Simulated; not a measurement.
# Se4Cu2Al2, r2SCAN: a self-consistent calculation at fixed positions

Program: an electronic-structure code (development build), plane waves with its own PAW datasets. The cell matches entry 1542202 of the Crystallography Open Database, at 1.001 times its volume per atom.

## Input

Lengths are in Å, energies in eV and positions fractional. Keys for the starting density, mixing and convergence are left out.

```yaml
crystal:
  lattice:
    - [0.0, 5.619312, 0.0]
    - [5.619312, 0.0, 0.0]
    - [2.809656, 2.809656, -5.463247]
  atoms:
    - { symbol: Se, position: [0.375, 0.385, 0.75] }
    - { symbol: Se, position: [0.615, 0.125, 0.25] }
    - { symbol: Se, position: [0.875, 0.865, 0.75] }
    - { symbol: Se, position: [0.135, 0.625, 0.25] }
    - { symbol: Cu, position: [0.0, 0.0, 0.0] }
    - { symbol: Cu, position: [0.75, 0.25, 0.5] }
    - { symbol: Al, position: [0.5, 0.5, 0.0] }
    - { symbol: Al, position: [0.25, 0.75, 0.5] }
kpoints:
  mp_grid: { grid: [4, 4, 4], shift: [0.0, 0.0, 0.0] }
magnetization:
  spin_polarized: false
scf:
  occupations: { method: gaussian, width: 0.0405 }
  lower_state_search: "off"
hamiltonian:
  pseudopotentials: { kind: paw }
  xc: r2scan
basis:
  ecutwfc: 500
```

## Result

- Free energy: -36261.7932 eV per cell, -4532.7241 eV per atom (its zero depends on the PAW datasets)
- Energy extrapolated to zero smearing: -36261.7932 eV per cell
- Valence electrons: 108
- k-points at the start of the run: 13
- Spin: not polarised

Electrons near each atom are the smooth valence density's integral over a sphere (radii in Å: Se 1.40, Cu 1.40, Al 1.40). The spheres may overlap, only waves up to 11 Å⁻¹ are summed, and the values aren't ionic charges.

| Atom | Electrons |
|---|---|
| Se 1 | 15.25 |
| Se 2 | 15.25 |
| Se 3 | 15.25 |
| Se 4 | 15.25 |
| Cu 5 | 18.51 |
| Cu 6 | 18.51 |
| Al 7 | 2.26 |
| Al 8 | 2.26 |

Long-wave Fourier components of the smooth valence density, as its integral over the cell times exp(-iG·r), in electrons:

| h k l | d, Å | Re | Im |
|---|---|---|---|
| 0 1 0 | 4.997 | 14.3 | -14.3 |
| 0 1 1 | 4.997 | 14.3 | 14.3 |
| 1 0 0 | 4.997 | 14.3 | 14.3 |
| 1 0 1 | 4.997 | 14.3 | -14.3 |
| 1 1 0 | 3.213 | 31.2 | 45.5 |
| 1 1 2 | 3.213 | 31.2 | -45.5 |
| 1 -1 1 | 3.213 | 31.2 | 45.5 |
| 1 -1 -1 | 3.213 | 31.2 | -45.5 |
| 0 1 2 | 3.056 | 15.3 | -15.3 |
| 0 1 -1 | 3.056 | 15.3 | 15.3 |
| 1 0 2 | 3.056 | 15.3 | 15.3 |
| 1 0 -1 | 3.056 | 15.3 | -15.3 |
| 0 2 1 | 2.810 | -12.6 | 0.00 |
| 2 0 1 | 2.810 | -12.6 | 0.00 |

This state isn't known to be the ground state.
